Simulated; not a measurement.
# LaN, a composed functional: a self-consistent calculation at fixed positions

Program: an electronic-structure code (development build), plane waves with its own PAW datasets. The cell is a known structure type with other elements put in, at an estimated volume, with no exact symmetry. It was generated, and needn't be a real material.

## Input

Lengths are in Å, energies in eV and positions fractional. Keys for the starting density, mixing and convergence are left out.

```yaml
crystal:
  lattice:
    - [-0.01200558, 2.47334869, 2.50799603]
    - [2.45380635, 0.00494527, 2.49104417]
    - [2.47579694, 2.47838843, -0.01704532]
  atoms:
    - { symbol: La, position: [0.042187, 0.974566, 0.006752] }
    - { symbol: "N", position: [0.491431, 0.499735, 0.509595] }
kpoints:
  mp_grid: { grid: [6, 6, 6], shift: [0.5, 0.5, 0.0] }
magnetization:
  spin_polarized: false
scf:
  occupations: { method: fermi_dirac }
  lower_state_search: "off"
hamiltonian:
  pseudopotentials: { kind: paw }
  xc: { exchange: { slater: 0.37, pbe: 0.63 }, correlation: lda }
basis:
  ecutwfc: 420
```

## Result

- Free energy: -6612.8429 eV per cell, -3306.4215 eV per atom (its zero depends on the PAW datasets)
- Energy extrapolated to zero smearing: -6612.8343 eV per cell
- Valence electrons: 16
- k-points at the start of the run: 108
- Spin: not polarised

Electrons near each atom are the smooth valence density's integral over a sphere (radii in Å: La 1.40, N 1.02). The spheres may overlap, only waves up to 11 Å⁻¹ are summed, and the values aren't ionic charges.

| Atom | Electrons |
|---|---|
| La 1 | 8.55 |
| N 2 | 4.95 |

Long-wave Fourier components of the smooth valence density, as its integral over the cell times exp(-iG·r), in electrons:

| h k l | d, Å | Re | Im |
|---|---|---|---|
| 0 0 1 | 2.885 | 0.39 | 0.05 |
| 1 0 0 | 2.877 | 0.24 | -1.21 |
| 1 1 1 | 2.859 | 0.31 | -0.55 |
| 0 1 0 | 2.851 | 0.29 | 0.60 |
| 1 1 0 | 2.508 | 5.90 | -0.12 |
| 1 0 1 | 2.473 | 5.64 | -0.84 |
| 0 1 1 | 2.471 | 5.73 | 0.14 |
| 1 0 -1 | 1.772 | 2.35 | 0.01 |
| 2 1 1 | 1.761 | 2.25 | -0.22 |
| 0 1 -1 | 1.761 | 2.29 | 0.24 |
| 1 1 2 | 1.752 | 2.25 | -0.24 |
| 1 2 1 | 1.748 | 2.25 | 0.00 |
| 1 -1 0 | 1.744 | 2.17 | -0.21 |
| 1 1 -1 | 1.515 | -0.88 | -0.15 |

This state isn't known to be the ground state.
